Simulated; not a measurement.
# PdW3N, r2SCAN with spin-orbit coupling: a self-consistent calculation at fixed positions

Program: an electronic-structure code (development build), plane waves with its own PAW datasets. The cell is a known structure type with other elements put in, at an estimated volume. It was generated, and needn't be a real material.

## Input

Lengths are in Å, energies in eV and positions fractional. Keys for the starting density, mixing and convergence are left out.

```yaml
crystal:
  lattice:
    - [4.193787, 0.0, 0.0]
    - [0.0, 4.193787, 0.0]
    - [0.0, 0.0, 4.193787]
  atoms:
    - { symbol: Pd, position: [0.0, 0.0, 0.0], spin: 1, spin_axis: [0.73144, 0.54942, -0.40389] }
    - { symbol: W, position: [0.0, 0.5, 0.5], spin: 1, spin_axis: [0.73144, 0.54942, -0.40389] }
    - { symbol: W, position: [0.5, 0.0, 0.5], spin: 1, spin_axis: [0.73144, 0.54942, -0.40389] }
    - { symbol: W, position: [0.5, 0.5, 0.0], spin: 1, spin_axis: [0.73144, 0.54942, -0.40389] }
    - { symbol: "N", position: [0.5, 0.5, 0.5] }
kpoints:
  mp_grid: { grid: [4, 4, 4], shift: [0.5, 0.5, 0.5] }
magnetization:
  noncollinear: true
  spin_orbit: true
scf:
  occupations: { method: cold, width: 0.1317 }
hamiltonian:
  pseudopotentials: { kind: paw_fr }
  xc: r2scan
basis:
  ecutwfc: 500
```

## Result

- Free energy: -38481.8728 eV per cell, -7696.3746 eV per atom (its zero depends on the PAW datasets)
- Energy extrapolated to zero smearing: -38481.8663 eV per cell
- Valence electrons: 65
- k-points at the start of the run: 32
- Spin: spinor wavefunctions, with every site's spin moment under 0.01 μB

Electrons near each atom are the smooth valence density's integral over a sphere (radii in Å: Pd 1.40, W 1.40, N 1.02). The spheres may overlap, only waves up to 11 Å⁻¹ are summed, and the values aren't ionic charges.

| Atom | Electrons |
|---|---|
| Pd 1 | 17.36 |
| W 2 | 12.50 |
| W 3 | 12.50 |
| W 4 | 12.50 |
| N 5 | 5.32 |

Long-wave Fourier components of the smooth valence density, as its integral over the cell times exp(-iG·r), in electrons:

| h k l | d, Å | Re | Im |
|---|---|---|---|
| 0 0 1 | 4.194 | 0.51 | 0.00 |
| 0 1 0 | 4.194 | 0.51 | 0.00 |
| 1 0 0 | 4.194 | 0.51 | 0.00 |
| 0 1 1 | 2.966 | 7.57 | 0.00 |
| 0 1 -1 | 2.966 | 7.57 | 0.00 |
| 1 0 1 | 2.966 | 7.57 | 0.00 |
| 1 0 -1 | 2.966 | 7.57 | 0.00 |
| 1 1 0 | 2.966 | 7.57 | 0.00 |
| 1 -1 0 | 2.966 | 7.57 | 0.00 |
| 1 1 1 | 2.421 | 23.0 | 0.00 |
| 1 1 -1 | 2.421 | 23.0 | 0.00 |
| 1 -1 1 | 2.421 | 23.0 | 0.00 |
| 1 -1 -1 | 2.421 | 23.0 | 0.00 |
| 0 0 2 | 2.097 | 23.0 | 0.00 |

This state isn't known to be the ground state.
